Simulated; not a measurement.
# Cu4S8Y4, a composed functional: a self-consistent calculation at fixed positions

Program: an electronic-structure code (development build), plane waves with its own PAW datasets. The cell matches entry 1526830 of the Crystallography Open Database, at 1.032 times its volume per atom.

## Input

Lengths are in Å, energies in eV and positions fractional. Keys for the starting density, mixing and convergence are left out.

```yaml
crystal:
  lattice:
    - [13.59393766, 0.0, 0.0]
    - [0.0, 4.02290824, 0.0]
    - [0.0, 0.0, 6.35670431]
  atoms:
    - { symbol: Cu, position: [0.4465, 0.25, 0.3919] }
    - { symbol: Cu, position: [0.0535, 0.75, 0.8919] }
    - { symbol: Cu, position: [0.9465, 0.25, 0.1081] }
    - { symbol: Cu, position: [0.5535, 0.75, 0.6081] }
    - { symbol: S, position: [0.4623, 0.25, 0.7597] }
    - { symbol: S, position: [0.0377, 0.75, 0.2597] }
    - { symbol: S, position: [0.9623, 0.25, 0.7403] }
    - { symbol: S, position: [0.5377, 0.75, 0.2403] }
    - { symbol: "Y", position: [0.13488, 0.25, 0.4925] }
    - { symbol: "Y", position: [0.36512, 0.75, 0.9925] }
    - { symbol: "Y", position: [0.63488, 0.25, 0.0075] }
    - { symbol: "Y", position: [0.86512, 0.75, 0.5075] }
    - { symbol: S, position: [0.2934, 0.25, 0.231] }
    - { symbol: S, position: [0.2066, 0.75, 0.731] }
    - { symbol: S, position: [0.7934, 0.25, 0.269] }
    - { symbol: S, position: [0.7066, 0.75, 0.769] }
kpoints:
  mp_grid: { grid: [2, 5, 3], shift: [0.0, 0.5, 0.5] }
magnetization:
  spin_polarized: false
scf:
  occupations: { method: fermi_dirac }
  lower_state_search: "off"
hamiltonian:
  pseudopotentials: { kind: paw }
  xc: { exchange: rpbe, correlation: lda }
basis:
  ecutwfc: 420
```

## Result

- Free energy: -49648.3217 eV per cell, -3103.0201 eV per atom (its zero depends on the PAW datasets)
- Energy extrapolated to zero smearing: -49648.3217 eV per cell
- Valence electrons: 168
- k-points at the start of the run: 12
- Spin: not polarised

Electrons near each atom are the smooth valence density's integral over a sphere (radii in Å: Cu 1.40, S 1.32, Y 1.40). The spheres may overlap, only waves up to 11 Å⁻¹ are summed, and the values aren't ionic charges.

| Atom | Electrons |
|---|---|
| Cu 1 | 18.48 |
| Cu 2 | 18.48 |
| Cu 3 | 18.48 |
| Cu 4 | 18.48 |
| S 5 | 5.52 |
| S 6 | 5.52 |
| S 7 | 5.52 |
| S 8 | 5.52 |
| Y 9 | 8.81 |
| Y 10 | 8.81 |
| Y 11 | 8.81 |
| Y 12 | 8.81 |
| S 13 | 5.52 |
| S 14 | 5.52 |
| S 15 | 5.52 |
| S 16 | 5.52 |

Long-wave Fourier components of the smooth valence density, as its integral over the cell times exp(-iG·r), in electrons:

| h k l | d, Å | Re | Im |
|---|---|---|---|
| 2 0 0 | 6.797 | 52.0 | 0.00 |
| 1 0 1 | 5.758 | 27.1 | 0.00 |
| 1 0 -1 | 5.758 | 27.1 | 0.00 |
| 2 0 1 | 4.643 | 26.1 | 0.00 |
| 2 0 -1 | 4.643 | -26.1 | 0.00 |
| 3 0 1 | 3.690 | 47.7 | 0.00 |
| 3 0 -1 | 3.690 | 47.7 | 0.00 |
| 2 1 0 | 3.462 | 27.7 | 0.00 |
| 2 -1 0 | 3.462 | -27.7 | 0.00 |
| 0 1 1 | 3.399 | -39.6 | 0.00 |
| 0 1 -1 | 3.399 | 39.6 | 0.00 |
| 4 0 0 | 3.398 | 4.36 | 0.00 |
| 1 1 1 | 3.298 | 31.2 | 0.00 |
| 1 1 -1 | 3.298 | 31.2 | 0.00 |

This state isn't known to be the ground state.
